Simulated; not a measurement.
# La2Fe2As2O2, r2SCAN: a self-consistent calculation at fixed positions

Program: an electronic-structure code (development build), plane waves with its own PAW datasets. The cell is strained, with displaced atoms. It was generated, and needn't be a real material.

## Input

Lengths are in Å, energies in eV and positions fractional. Keys for the starting density, mixing and convergence are left out.

```yaml
crystal:
  lattice:
    - [3.933907, -0.027392, -0.007456]
    - [-0.027392, 3.908882, -0.003884]
    - [-0.016151, -0.008413, 8.553715]
  atoms:
    - { symbol: La, position: [0.254125, 0.232503, 0.13508] }
    - { symbol: La, position: [0.739139, 0.743422, 0.86178] }
    - { symbol: Fe, position: [0.74059, 0.249997, 0.498457] }
    - { symbol: Fe, position: [0.26139, 0.745084, 0.50421] }
    - { symbol: As, position: [0.250543, 0.255477, 0.649142] }
    - { symbol: As, position: [0.754427, 0.75099, 0.348429] }
    - { symbol: O, position: [0.756774, 0.25067, 0.00772] }
    - { symbol: O, position: [0.248904, 0.739833, 0.003971] }
kpoints:
  mp_grid: { grid: [5, 5, 2], shift: [0.5, 0.0, 0.0] }
magnetization:
  spin_polarized: true
scf:
  occupations: { method: cold, width: 0.2693 }
hamiltonian:
  pseudopotentials: { kind: paw }
  xc: r2scan
basis:
  ecutwfc: 500
```

## Result

- Free energy: -32377.1204 eV per cell, -4047.1401 eV per atom (its zero depends on the PAW datasets)
- Energy extrapolated to zero smearing: -32377.1129 eV per cell
- Valence electrons: 96
- k-points at the start of the run: 26
- Spin: collinear
- Total spin moment of the cell: about 0.0 μB

Electrons near each atom are the smooth valence density's integral over a sphere (radii in Å: La 1.40, Fe 1.40, As 1.40, O 0.95). The spheres may overlap, only waves up to 11 Å⁻¹ are summed, and the values aren't ionic charges. The spin moments are the program's own, from other spheres that don't overlap.

| Atom | Electrons | Spin moment, μB |
|---|---|---|
| La 1 | 8.47 | 0.00 |
| La 2 | 8.37 | 0.00 |
| Fe 3 | 15.94 | -2.42 |
| Fe 4 | 15.95 | 2.38 |
| As 5 | 14.59 | 0.00 |
| As 6 | 14.53 | 0.00 |
| O 7 | 5.83 | 0.01 |
| O 8 | 5.83 | -0.01 |

Long-wave Fourier components of the smooth valence density, as its integral over the cell times exp(-iG·r), in electrons:

| h k l | d, Å | Re | Im |
|---|---|---|---|
| 0 0 1 | 8.554 | -23.0 | -0.19 |
| 0 0 2 | 4.277 | 27.9 | -1.42 |
| 1 0 0 | 3.934 | -1.72 | -0.04 |
| 0 1 0 | 3.909 | -0.69 | 0.00 |
| 1 0 -1 | 3.579 | -9.43 | 0.51 |
| 1 0 1 | 3.569 | 12.3 | -0.46 |
| 0 1 -1 | 3.558 | -9.22 | 1.03 |
| 0 1 1 | 3.552 | 10.2 | -0.91 |
| 1 0 -2 | 2.901 | 25.6 | -0.57 |
| 1 0 2 | 2.890 | -28.1 | -0.27 |
| 0 1 -2 | 2.888 | 25.0 | -0.29 |
| 0 1 2 | 2.882 | -26.1 | -0.59 |
| 0 0 3 | 2.851 | -0.95 | -0.17 |
| 1 -1 0 | 2.792 | -4.22 | 0.60 |

This state isn't known to be the ground state.
